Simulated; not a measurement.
# GeBaGaH, a composed functional: a self-consistent calculation at fixed positions

Program: an electronic-structure code (development build), plane waves with its own PAW datasets. The cell is strained, with displaced atoms. It was generated, and needn't be a real material.

## Input

Lengths are in Å, energies in eV and positions fractional. Keys for the starting density, mixing and convergence are left out.

```yaml
crystal:
  lattice:
    - [2.214743, 3.780609, -0.038857]
    - [-2.065268, 3.694309, -0.053083]
    - [0.017033, -0.063553, 5.115225]
  atoms:
    - { symbol: Ge, position: [0.354909, 0.335667, 0.450867] }
    - { symbol: Ba, position: [0.006511, 0.970813, 0.042939] }
    - { symbol: Ga, position: [0.660244, 0.701431, 0.565181] }
    - { symbol: H, position: [0.683679, 0.706384, 0.877706] }
kpoints:
  mp_grid: { grid: [3, 3, 2], shift: [0, 0, 0] }
magnetization:
  spin_polarized: false
scf:
  occupations: { method: fermi_dirac }
hamiltonian:
  pseudopotentials: { kind: paw }
  xc: { preset: r2scan0, exx: 0.157 }
basis:
  ecutwfc: 500
```

## Result

The hybrid ran on the mesh above. Its free energy and density were then corrected to a 5×5×4 mesh, by adding the change that an r2SCAN run showed between the two meshes.

- Free energy: -14074.5228 eV per cell, -3518.6307 eV per atom (its zero depends on the PAW datasets)
- Valence electrons: 38
- k-points at the start of the run: 10
- Spin: not polarised

Electrons near each atom are the smooth valence density's integral over a sphere (radii in Å: Ge 1.40, Ba 1.40, Ga 1.40, H 0.66). The spheres may overlap, only waves up to 11 Å⁻¹ are summed, and the values aren't ionic charges.

| Atom | Electrons |
|---|---|
| Ge 1 | 13.10 |
| Ba 2 | 7.42 |
| Ga 3 | 12.28 |
| H 4 | 0.73 |

Long-wave Fourier components of the smooth valence density, as its integral over the cell times exp(-iG·r), in electrons:

| h k l | d, Å | Re | Im |
|---|---|---|---|
| 0 0 1 | 5.114 | -14.9 | -0.37 |
| 1 0 0 | 3.778 | -7.67 | 0.43 |
| 1 1 0 | 3.734 | -6.46 | 2.65 |
| 0 1 0 | 3.649 | -4.25 | 1.86 |
| 1 1 -1 | 3.052 | 5.70 | 0.45 |
| 1 0 -1 | 3.047 | 19.4 | 1.86 |
| 1 0 1 | 3.030 | 7.30 | -0.62 |
| 0 1 -1 | 2.997 | 16.7 | 1.66 |
| 1 1 1 | 2.981 | 17.5 | -4.63 |
| 0 1 1 | 2.945 | 3.84 | 0.50 |
| 0 0 2 | 2.557 | 14.7 | -1.53 |
| 2 1 0 | 2.190 | 16.8 | -3.33 |
| 1 -1 0 | 2.139 | 16.4 | 0.73 |
| 1 1 -2 | 2.135 | 3.39 | 1.35 |

This state isn't known to be the ground state.
